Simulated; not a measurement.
# Te4Sc4, r2SCAN: a self-consistent calculation at fixed positions

Program: an electronic-structure code (development build), plane waves with its own PAW datasets. The cell matches entry 2018282 of the Crystallography Open Database, at 0.976 times its volume per atom.

## Input

Lengths are in Å, energies in eV and positions fractional. Keys for the starting density, mixing and convergence are left out.

```yaml
crystal:
  lattice:
    - [4.06317004, 0.0, 0.0]
    - [-2.03158502, 3.51880899, 0.0]
    - [0.0, 0.0, 13.49001413]
  atoms:
    - { symbol: Te, position: [0.3333, 0.6667, 0.25] }
    - { symbol: Te, position: [0.6666, 0.3333, 0.75] }
    - { symbol: Te, position: [0.0, 0.0, 0.0] }
    - { symbol: Te, position: [0.0, 0.0, 0.5] }
    - { symbol: Sc, position: [0.3333, 0.6667, 0.6183] }
    - { symbol: Sc, position: [0.6666, 0.3333, 0.1183] }
    - { symbol: Sc, position: [0.3333, 0.6667, 0.8817] }
    - { symbol: Sc, position: [0.6667, 0.3334, 0.3817] }
kpoints:
  mp_grid: { grid: [5, 5, 2], shift: [0.0, 0.0, 0.0] }
magnetization:
  spin_polarized: false
scf:
  occupations: { method: gaussian, width: 0.0597 }
  lower_state_search: "off"
hamiltonian:
  pseudopotentials: { kind: paw }
  xc: r2scan
basis:
  ecutwfc: 500
```

## Result

- Free energy: -36552.1899 eV per cell, -4569.0237 eV per atom (its zero depends on the PAW datasets)
- Energy extrapolated to zero smearing: -36552.1856 eV per cell
- Valence electrons: 108
- k-points at the start of the run: 26
- Spin: not polarised

Electrons near each atom are the smooth valence density's integral over a sphere (radii in Å: Te 1.40, Sc 1.40). The spheres may overlap, only waves up to 11 Å⁻¹ are summed, and the values aren't ionic charges.

| Atom | Electrons |
|---|---|
| Te 1 | 14.32 |
| Te 2 | 14.32 |
| Te 3 | 14.42 |
| Te 4 | 14.42 |
| Sc 5 | 9.58 |
| Sc 6 | 9.57 |
| Sc 7 | 9.57 |
| Sc 8 | 9.58 |

Long-wave Fourier components of the smooth valence density, as its integral over the cell times exp(-iG·r), in electrons:

| h k l | d, Å | Re | Im |
|---|---|---|---|
| 0 0 2 | 6.745 | 3.18 | 0.00 |
| 0 1 0 | 3.519 | -3.55 | 0.00 |
| 1 0 0 | 3.519 | -3.56 | -0.01 |
| 1 -1 0 | 3.519 | -3.56 | -0.01 |
| 0 1 1 | 3.405 | 1.77 | 0.00 |
| 0 1 -1 | 3.405 | -1.77 | 0.00 |
| 1 0 1 | 3.405 | -1.77 | 0.00 |
| 1 0 -1 | 3.405 | 1.76 | 0.00 |
| 1 -1 1 | 3.405 | 1.77 | 0.00 |
| 1 -1 -1 | 3.405 | -1.77 | 0.00 |
| 0 0 4 | 3.373 | 14.3 | 0.00 |
| 0 1 2 | 3.120 | 28.1 | 0.00 |
| 0 1 -2 | 3.120 | 28.1 | 0.00 |
| 1 0 2 | 3.120 | 28.1 | 0.01 |

This state isn't known to be the ground state.
